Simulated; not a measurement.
# ReO6RhK2, a composed functional: a self-consistent calculation at fixed positions

Program: an electronic-structure code (development build), plane waves with its own PAW datasets. The cell is a known structure type with other elements put in, at an estimated volume. It was generated, and needn't be a real material.

## Input

Lengths are in Å, energies in eV and positions fractional. Keys for the starting density, mixing and convergence are left out.

```yaml
crystal:
  lattice:
    - [0.0, 5.59494263, 0.0]
    - [5.59494263, 0.0, 0.0]
    - [2.79747082, 2.79747082, -3.97876678]
  atoms:
    - { symbol: Re, position: [0.0, 0.0, 0.0] }
    - { symbol: O, position: [0.2466, 0.2466, 0.0] }
    - { symbol: O, position: [0.2466, 0.7534, 0.0] }
    - { symbol: O, position: [0.7534, 0.7534, 0.0] }
    - { symbol: O, position: [0.7534, 0.2466, 0.0] }
    - { symbol: Rh, position: [0.5, 0.5, 0.0] }
    - { symbol: O, position: [0.2471, 0.2471, 0.5058] }
    - { symbol: O, position: [0.7529, 0.7529, 0.4942] }
    - { symbol: K, position: [0.75, 0.25, 0.5] }
    - { symbol: K, position: [0.25, 0.75, 0.5] }
kpoints:
  mp_grid: { grid: [4, 4, 5], shift: [0.5, 0.5, 0.5] }
magnetization:
  spin_polarized: false
scf:
  occupations: { method: fermi_dirac, width: 0.0587 }
  lower_state_search: "off"
hamiltonian:
  pseudopotentials: { kind: paw }
  xc:
    exchange: { pbe: { weight: 1.0, kappa: 0.73, mu: 0.121 } }
    correlation: pbe
basis:
  ecutwfc: 420
```

## Result

- Free energy: -23423.8131 eV per cell, -2342.3813 eV per atom (its zero depends on the PAW datasets)
- Energy extrapolated to zero smearing: -23423.8079 eV per cell
- Valence electrons: 86
- k-points at the start of the run: 26
- Spin: not polarised

Electrons near each atom are the smooth valence density's integral over a sphere (radii in Å: Re 1.40, O 0.95, Rh 1.40, K 1.40). The spheres may overlap, only waves up to 11 Å⁻¹ are summed, and the values aren't ionic charges.

| Atom | Electrons |
|---|---|
| Re 1 | 14.24 |
| O 2 | 5.66 |
| O 3 | 5.66 |
| O 4 | 5.66 |
| O 5 | 5.66 |
| Rh 6 | 16.66 |
| O 7 | 5.65 |
| O 8 | 5.65 |
| K 9 | 7.93 |
| K 10 | 7.93 |

Long-wave Fourier components of the smooth valence density, as its integral over the cell times exp(-iG·r), in electrons:

| h k l | d, Å | Re | Im |
|---|---|---|---|
| 0 1 0 | 4.577 | -1.83 | 0.00 |
| 0 1 1 | 4.577 | -1.83 | 0.00 |
| 1 0 0 | 4.577 | -1.83 | 0.00 |
| 1 0 1 | 4.577 | -1.83 | 0.00 |
| 0 0 1 | 3.979 | 20.3 | 0.00 |
| 1 -1 0 | 3.956 | 20.3 | 0.00 |
| 1 1 1 | 3.956 | 20.3 | 0.00 |
| 1 -1 1 | 2.805 | 18.2 | 0.00 |
| 1 -1 -1 | 2.805 | 18.2 | 0.00 |
| 1 1 0 | 2.805 | 18.2 | 0.00 |
| 1 1 2 | 2.805 | 18.2 | 0.00 |
| 0 2 1 | 2.797 | 18.2 | 0.00 |
| 2 0 1 | 2.797 | 18.2 | 0.00 |
| 0 1 -1 | 2.397 | -2.53 | 0.00 |

This state isn't known to be the ground state.
